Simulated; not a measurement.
# Pt3S4K2, PBEsol: a self-consistent calculation at fixed positions

Program: an electronic-structure code (development build), plane waves with its own PAW datasets. The cell is a known structure type with other elements put in, then strained and with its atoms displaced. It was generated, and needn't be a real material.

## Input

Lengths are in Å, energies in eV and positions fractional. Keys for the starting density, mixing and convergence are left out.

```yaml
crystal:
  lattice:
    - [-5.232425, 0.038428, 3.084108]
    - [5.292654, 0.108836, 3.18647]
    - [0.074201, 7.014118, 3.292001]
  atoms:
    - { symbol: Pt, position: [0.999477, 0.020268, 0.006371] }
    - { symbol: S, position: [0.724033, 0.027568, 0.232069] }
    - { symbol: S, position: [0.253379, 0.936215, 0.774013] }
    - { symbol: S, position: [0.964493, 0.273734, 0.757088] }
    - { symbol: S, position: [0.073698, 0.712284, 0.220566] }
    - { symbol: Pt, position: [0.010874, 0.481662, 0.988923] }
    - { symbol: Pt, position: [0.495725, 0.99345, 0.987948] }
    - { symbol: K, position: [0.661776, 0.66592, 0.678666] }
    - { symbol: K, position: [0.352828, 0.328655, 0.323461] }
kpoints:
  mp_grid: { grid: [4, 4, 3], shift: [0.0, 0.0, 0.0] }
magnetization:
  spin_polarized: false
scf:
  occupations: { method: cold, width: 0.019 }
  lower_state_search: "off"
hamiltonian:
  pseudopotentials: { kind: paw }
  xc: pbesol
basis:
  ecutwfc: 420
```

## Result

- Free energy: -43728.1900 eV per cell, -4858.6878 eV per atom (its zero depends on the PAW datasets)
- Energy extrapolated to zero smearing: -43728.1900 eV per cell
- Valence electrons: 96
- k-points at the start of the run: 26
- Spin: not polarised

Electrons near each atom are the smooth valence density's integral over a sphere (radii in Å: Pt 1.40, S 1.32, K 1.40). The spheres may overlap, only waves up to 11 Å⁻¹ are summed, and the values aren't ionic charges.

| Atom | Electrons |
|---|---|
| Pt 1 | 17.31 |
| S 2 | 5.54 |
| S 3 | 5.40 |
| S 4 | 5.45 |
| S 5 | 5.40 |
| Pt 6 | 17.04 |
| Pt 7 | 17.08 |
| K 8 | 7.79 |
| K 9 | 7.79 |

Long-wave Fourier components of the smooth valence density, as its integral over the cell times exp(-iG·r), in electrons:

| h k l | d, Å | Re | Im |
|---|---|---|---|
| 0 0 1 | 6.934 | 44.5 | 1.81 |
| 1 -1 0 | 5.261 | -9.01 | 4.98 |
| 0 1 1 | 5.136 | 14.1 | -2.74 |
| 1 0 1 | 5.038 | 14.7 | -1.13 |
| 0 1 0 | 4.978 | 14.7 | -2.20 |
| 1 0 0 | 4.929 | 14.3 | -2.06 |
| 1 -1 -1 | 4.217 | -19.4 | 5.97 |
| 1 -1 1 | 4.167 | -20.2 | 2.62 |
| 0 1 2 | 3.603 | 19.8 | -3.33 |
| 1 0 2 | 3.553 | 19.6 | -3.06 |
| 0 0 2 | 3.467 | 17.0 | 2.01 |
| 0 1 -1 | 3.442 | 19.4 | -1.25 |
| 1 0 -1 | 3.439 | 19.4 | -2.05 |
| 1 1 1 | 3.132 | 10.1 | -4.26 |

This state isn't known to be the ground state.
